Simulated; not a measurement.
# Sb2Se2I2, a composed functional: a self-consistent calculation at fixed positions

Program: an electronic-structure code (development build), plane waves with its own PAW datasets. The cell is a known structure type with other elements put in, at an estimated volume. It was generated, and needn't be a real material.

## Input

Lengths are in Å, energies in eV and positions fractional. Keys for the starting density, mixing and convergence are left out.

```yaml
crystal:
  lattice:
    - [7.439805, 0.0, 0.0]
    - [0.402084, 5.862507, 3.863824]
    - [-1.157897, -0.998251, 3.863824]
  atoms:
    - { symbol: Sb, position: [0.75337, 0.51507, 0.61913] }
    - { symbol: Sb, position: [0.24663, 0.48493, 0.38087] }
    - { symbol: Se, position: [0.09445, 0.25352, 0.92048] }
    - { symbol: Se, position: [0.90555, 0.74648, 0.07952] }
    - { symbol: I, position: [0.63647, 0.20036, 0.21804] }
    - { symbol: I, position: [0.36353, 0.79964, 0.78196] }
kpoints:
  mp_grid: { grid: [3, 3, 5], shift: [0.5, 0.5, 0.0] }
magnetization:
  spin_polarized: false
scf:
  occupations: { method: fermi_dirac }
  lower_state_search: "off"
hamiltonian:
  pseudopotentials: { kind: paw }
  xc: { exchange: rpw86, correlation: lyp }
basis:
  ecutwfc: 420
```

## Result

- Free energy: -39191.5612 eV per cell, -6531.9269 eV per atom (its zero depends on the PAW datasets)
- Energy extrapolated to zero smearing: -39191.5609 eV per cell
- Valence electrons: 96
- k-points at the start of the run: 23
- Spin: not polarised

Electrons near each atom are the smooth valence density's integral over a sphere (radii in Å: Sb 1.40, Se 1.40, I 1.40). The spheres may overlap, only waves up to 11 Å⁻¹ are summed, and the values aren't ionic charges.

| Atom | Electrons |
|---|---|
| Sb 1 | 12.85 |
| Sb 2 | 12.85 |
| Se 3 | 14.87 |
| Se 4 | 14.87 |
| I 5 | 15.06 |
| I 6 | 15.06 |

Long-wave Fourier components of the smooth valence density, as the integral over the cell of the density times exp(-iG·r), in electrons:

| h k l | d, Å | Re | Im |
|---|---|---|---|
| 1 0 0 | 7.062 | 5.08 | 0.00 |
| 0 1 0 | 6.643 | -17.3 | 0.00 |
| 1 1 0 | 5.253 | -4.19 | 0.00 |
| 1 -1 0 | 4.509 | -8.25 | 0.00 |
| 1 0 -1 | 3.864 | 4.16 | 0.00 |
| 0 1 1 | 3.864 | 4.16 | 0.00 |
| 0 0 1 | 3.776 | 11.3 | 0.00 |
| 1 -1 -1 | 3.772 | 11.3 | 0.00 |
| 2 0 0 | 3.531 | -14.1 | 0.00 |
| 2 1 0 | 3.335 | -24.6 | 0.00 |
| 0 2 0 | 3.321 | -22.2 | 0.00 |
| 1 2 0 | 3.198 | 6.58 | 0.00 |
| 1 1 1 | 3.104 | 30.8 | 0.00 |
| 2 0 -1 | 3.103 | 30.8 | 0.00 |

This state isn't known to be the ground state.
